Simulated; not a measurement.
# S8Li2Rb2Sm4, PBE: a self-consistent calculation at fixed positions

Program: an electronic-structure code (development build), plane waves with its own PAW datasets. The cell is a known structure type with other elements put in, then strained and with its atoms displaced. It was generated, and needn't be a real material.

## Input

Lengths are in Å, energies in eV and positions fractional. Keys for the starting density, mixing and convergence are left out.

```yaml
crystal:
  lattice:
    - [3.984135, -0.009238, -0.009652]
    - [2.007865, -6.83593, 0.013066]
    - [0.033119, 0.035899, -13.708007]
  atoms:
    - { symbol: S, position: [0.289401, 0.472527, 0.388642] }
    - { symbol: S, position: [0.742657, 0.525443, 0.889095] }
    - { symbol: S, position: [0.758088, 0.509777, 0.603365] }
    - { symbol: S, position: [0.26863, 0.468741, 0.10595] }
    - { symbol: S, position: [0.423411, 0.148785, 0.754994] }
    - { symbol: S, position: [0.577466, 0.859225, 0.254099] }
    - { symbol: Li, position: [0.846435, 0.319011, 0.755289] }
    - { symbol: Li, position: [0.162382, 0.66295, 0.260151] }
    - { symbol: Rb, position: [0.125068, 0.788615, 0.75938] }
    - { symbol: Rb, position: [0.876518, 0.222254, 0.247351] }
    - { symbol: S, position: [0.996296, 0.011999, 0.998483] }
    - { symbol: S, position: [0.048564, 0.001929, 0.49127] }
    - { symbol: Sm, position: [0.387202, 0.278654, 0.943497] }
    - { symbol: Sm, position: [0.617295, 0.722561, 0.432955] }
    - { symbol: Sm, position: [0.629238, 0.724702, 0.061251] }
    - { symbol: Sm, position: [0.325364, 0.273142, 0.548677] }
kpoints:
  mp_grid: { grid: [5, 3, 2], shift: [0.5, 0.0, 0.5] }
magnetization:
  spin_polarized: false
scf:
  occupations: { method: gaussian, width: 0.036 }
  lower_state_search: "off"
hamiltonian:
  pseudopotentials: { kind: paw }
  xc: pbe
basis:
  ecutwfc: 420
```

## Result

- Free energy: -47146.3818 eV per cell, -2946.6489 eV per atom (its zero depends on the PAW datasets)
- Energy extrapolated to zero smearing: -47146.3478 eV per cell
- Valence electrons: 136
- k-points at the start of the run: 15
- Spin: not polarised

Electrons near each atom are the smooth valence density's integral over a sphere (radii in Å: S 1.32, Li 1.40, Rb 1.40, Sm 1.40). The spheres may overlap, only waves up to 11 Å⁻¹ are summed, and the values aren't ionic charges.

| Atom | Electrons |
|---|---|
| S 1 | 5.52 |
| S 2 | 5.45 |
| S 3 | 5.44 |
| S 4 | 5.47 |
| S 5 | 5.38 |
| S 6 | 5.41 |
| Li 7 | 3.22 |
| Li 8 | 3.21 |
| Rb 9 | 7.49 |
| Rb 10 | 7.50 |
| S 11 | 5.34 |
| S 12 | 5.38 |
| Sm 13 | 13.78 |
| Sm 14 | 13.79 |
| Sm 15 | 13.70 |
| Sm 16 | 13.79 |

Long-wave Fourier components of the smooth valence density, as its integral over the cell times exp(-iG·r), in electrons:

| h k l | d, Å | Re | Im |
|---|---|---|---|
| 0 0 1 | 13.708 | 0.53 | -2.42 |
| 0 0 2 | 6.854 | 25.0 | 4.39 |
| 0 1 0 | 6.831 | -12.1 | -1.68 |
| 0 1 -1 | 6.127 | -15.4 | -0.37 |
| 0 1 1 | 6.101 | 15.4 | 0.89 |
| 0 1 -2 | 4.851 | -5.54 | -2.54 |
| 0 1 2 | 4.826 | -8.01 | -2.37 |
| 0 0 3 | 4.569 | -1.62 | -2.78 |
| 1 1 0 | 3.830 | -15.2 | -3.56 |
| 1 0 0 | 3.820 | -18.5 | -2.56 |
| 0 1 -3 | 3.807 | -36.0 | 3.02 |
| 0 1 3 | 3.789 | 35.1 | 1.67 |
| 1 1 1 | 3.691 | -5.29 | 4.20 |
| 1 0 1 | 3.686 | 7.01 | 6.34 |

A later search on this cell and these settings reached a state 1.5 meV per atom lower, so the state above isn't the ground state.
